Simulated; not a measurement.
# NiO6H5C, r2SCAN: a self-consistent calculation at fixed positions

Program: an electronic-structure code (development build), plane waves with its own PAW datasets. The system is an isolated atom, molecule or cluster in a periodic box.

## Input

Lengths are in Å, energies in eV and positions fractional. Keys for the starting density, mixing and convergence are left out.

```yaml
crystal:
  lattice:
    - [16.131879, 0.0, 0.0]
    - [0.0, 16.131879, 0.0]
    - [0.0, 0.0, 16.131879]
  atoms:
    - { symbol: Ni, position: [0.5, 0.5, 0.5] }
    - { symbol: O, position: [0.615243387, 0.5, 0.5] }
    - { symbol: H, position: [0.640658901, 0.5, 0.554550371] }
    - { symbol: O, position: [0.5, 0.615243387, 0.5] }
    - { symbol: H, position: [0.5, 0.640658901, 0.554550371] }
    - { symbol: O, position: [0.384756613, 0.5, 0.5] }
    - { symbol: H, position: [0.359341099, 0.5, 0.554550371] }
    - { symbol: O, position: [0.5, 0.384756613, 0.5] }
    - { symbol: H, position: [0.5, 0.359341099, 0.554550371] }
    - { symbol: O, position: [0.5, 0.5, 0.615243387] }
    - { symbol: H, position: [0.5, 0.554550371, 0.640658901] }
    - { symbol: C, position: [0.5, 0.5, 0.377685882] }
    - { symbol: O, position: [0.5, 0.5, 0.306398465] }
kpoints:
  mp_grid: { grid: [1, 1, 1], shift: [0.0, 0.0, 0.0] }
magnetization:
  spin_polarized: false
scf:
  occupations: { method: gaussian, width: 0.012 }
  lower_state_search: "off"
hamiltonian:
  pseudopotentials: { kind: paw }
  xc: r2scan
basis:
  ecutwfc: 500
```

## Result

- Free energy: -9579.0354 eV per cell, -736.8489 eV per atom (its zero depends on the PAW datasets)
- Energy extrapolated to zero smearing: -9579.0320 eV per cell
- Valence electrons: 63
- k-points at the start of the run: 1
- Spin: not polarised

Electrons near each atom are the smooth valence density's integral over a sphere (radii in Å: Ni 1.38, O 0.95, H 0.66, C 1.06). The spheres may overlap, only waves up to 11 Å⁻¹ are summed, and the values aren't ionic charges.

| Atom | Electrons |
|---|---|
| Ni 1 | 19.00 |
| O 2 | 5.73 |
| H 3 | 1.04 |
| O 4 | 5.74 |
| H 5 | 1.05 |
| O 6 | 5.73 |
| H 7 | 1.04 |
| O 8 | 5.73 |
| H 9 | 1.04 |
| O 10 | 5.77 |
| H 11 | 1.05 |
| C 12 | 4.69 |
| O 13 | 5.95 |

Long-wave Fourier components of the smooth valence density, as its integral over the cell times exp(-iG·r), in electrons:

| h k l | d, Å | Re | Im |
|---|---|---|---|
| 0 0 1 | 16.132 | -55.2 | -2.43 |
| 0 1 0 | 16.132 | -58.4 | 0.26 |
| 1 0 0 | 16.132 | -58.5 | 0.00 |
| 0 1 1 | 11.407 | 50.7 | 2.39 |
| 0 1 -1 | 11.407 | 51.0 | -2.73 |
| 1 0 1 | 11.407 | 50.9 | 2.54 |
| 1 0 -1 | 11.407 | 50.9 | -2.54 |
| 1 1 0 | 11.407 | 54.0 | -0.25 |
| 1 -1 0 | 11.407 | 54.0 | 0.25 |
| 1 1 1 | 9.314 | -46.4 | -2.49 |
| 1 1 -1 | 9.314 | -46.8 | 2.83 |
| 1 -1 1 | 9.314 | -46.8 | -2.83 |
| 1 -1 -1 | 9.314 | -46.4 | 2.49 |
| 0 0 2 | 8.066 | 39.6 | -1.25 |

This state isn't known to be the ground state.
